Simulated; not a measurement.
# Ni, PBE: a self-consistent calculation at fixed positions

Program: an electronic-structure code (development build), plane waves with its own PAW datasets. The system is an isolated atom, molecule or cluster in a periodic box.

## Input

Lengths are in Å, energies in eV and positions fractional. Keys for the starting density, mixing and convergence are left out.

```yaml
crystal:
  lattice:
    - [9.169398, 0.0, 0.0]
    - [0.0, 7.686245, 0.0]
    - [0.0, 0.0, 8.950424]
  atoms:
    - { symbol: Ni, position: [0.728844, 0.553823, 0.531419] }
kpoints:
  mp_grid: { grid: [1, 1, 1], shift: [0.0, 0.0, 0.0] }
magnetization:
  spin_polarized: false
scf:
  occupations: { method: fermi_dirac }
  lower_state_search: "off"
hamiltonian:
  pseudopotentials: { kind: paw }
  xc: pbe
basis:
  ecutwfc: 420
```

## Result

- Free energy: -5834.7013 eV per cell, -5834.7013 eV per atom (its zero depends on the PAW datasets)
- Energy extrapolated to zero smearing: -5834.4666 eV per cell
- Valence electrons: 18
- k-points at the start of the run: 1
- Spin: not polarised

Electrons near each atom are the smooth valence density's integral over a sphere (radii in Å: Ni 1.38). The spheres may overlap, only waves up to 11 Å⁻¹ are summed, and the values aren't ionic charges.

| Atom | Electrons |
|---|---|
| Ni 1 | 16.81 |

Long-wave Fourier components of the smooth valence density, as its integral over the cell times exp(-iG·r), in electrons:

| h k l | d, Å | Re | Im |
|---|---|---|---|
| 1 0 0 | 9.169 | -2.30 | 17.2 |
| 0 0 1 | 8.950 | -17.0 | 3.39 |
| 0 1 0 | 7.686 | -16.1 | 5.66 |
| 1 0 1 | 6.405 | -1.08 | -16.7 |
| 1 0 -1 | 6.405 | 5.41 | -15.8 |
| 1 1 0 | 5.891 | -3.36 | -16.1 |
| 1 -1 0 | 5.891 | 7.48 | -14.7 |
| 0 1 1 | 5.831 | 14.2 | -8.40 |
| 0 1 -1 | 5.831 | 16.3 | -2.31 |
| 1 1 1 | 4.920 | 6.25 | 14.7 |
| 1 1 -1 | 4.920 | 0.12 | 15.9 |
| 1 -1 1 | 4.920 | -4.31 | 15.4 |
| 1 -1 -1 | 4.920 | -9.88 | 12.5 |
| 2 0 0 | 4.585 | -15.1 | -4.12 |

This state isn't known to be the ground state.
